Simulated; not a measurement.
# Y2C2I2HfP, a composed functional: a self-consistent calculation at fixed positions

Program: an electronic-structure code (development build), plane waves with its own PAW datasets. The cell is a stack of two films. It was generated, and needn't be a real material.

## Input

Lengths are in Å, energies in eV and positions fractional. Keys for the starting density, mixing and convergence are left out.

```yaml
crystal:
  lattice:
    - [3.991744, 0.016704, 0.005672]
    - [-1.90669, -3.422958, 0.016004]
    - [0.020737, -0.080397, 14.600041]
  atoms:
    - { symbol: "Y", position: [0.449689, 0.82657, 0.277143] }
    - { symbol: "Y", position: [0.945356, 0.572256, 0.494031] }
    - { symbol: C, position: [0.010965, 0.132755, 0.354348] }
    - { symbol: C, position: [0.360163, 0.294718, 0.40771] }
    - { symbol: I, position: [0.598736, 0.891562, 0.636388] }
    - { symbol: I, position: [0.84062, 0.526594, 0.125277] }
    - { symbol: Hf, position: [0.18804, 0.42947, 0.947915] }
    - { symbol: P, position: [0.499275, 0.122923, 0.835669] }
kpoints:
  mp_grid: { grid: [5, 5, 2], shift: [0.0, 0.5, 0.5] }
magnetization:
  spin_polarized: false
scf:
  occupations: { method: fermi_dirac }
  lower_state_search: "off"
hamiltonian:
  pseudopotentials: { kind: paw }
  xc: { exchange: r2scan, correlation: pbesol }
basis:
  ecutwfc: 500
```

## Result

- Free energy: -39824.8240 eV per cell, -4978.1030 eV per atom (its zero depends on the PAW datasets)
- Energy extrapolated to zero smearing: -39824.7667 eV per cell
- Valence electrons: 95
- k-points at the start of the run: 25
- Spin: not polarised

Electrons near each atom are the smooth valence density's integral over a sphere (radii in Å: Y 1.40, C 1.06, I 1.40, Hf 1.40, P 1.39). The spheres may overlap, only waves up to 11 Å⁻¹ are summed, and the values aren't ionic charges.

| Atom | Electrons |
|---|---|
| Y 1 | 8.92 |
| Y 2 | 8.79 |
| C 3 | 3.97 |
| C 4 | 3.95 |
| I 5 | 15.19 |
| I 6 | 15.20 |
| Hf 7 | 23.62 |
| P 8 | 4.28 |

Long-wave Fourier components of the smooth valence density, as its integral over the cell times exp(-iG·r), in electrons:

| h k l | d, Å | Re | Im |
|---|---|---|---|
| 0 0 1 | 14.599 | 9.36 | -2.89 |
| 0 0 2 | 7.300 | 15.6 | -1.26 |
| 0 0 3 | 4.866 | 10.0 | 17.5 |
| 0 0 4 | 3.650 | -12.8 | 17.6 |
| 1 0 0 | 3.479 | 2.55 | -3.20 |
| 0 1 0 | 3.415 | -19.0 | 2.66 |
| 1 -1 0 | 3.413 | -12.0 | 18.2 |
| 1 0 1 | 3.390 | 15.5 | -20.5 |
| 1 0 -1 | 3.378 | 6.60 | -7.21 |
| 0 1 1 | 3.333 | -21.6 | -5.07 |
| 1 -1 -1 | 3.326 | 15.5 | 4.33 |
| 1 -1 1 | 3.321 | -14.4 | 7.00 |
| 0 1 -1 | 3.317 | -25.8 | -18.1 |
| 1 0 2 | 3.150 | 43.2 | -6.60 |

This state isn't known to be the ground state.
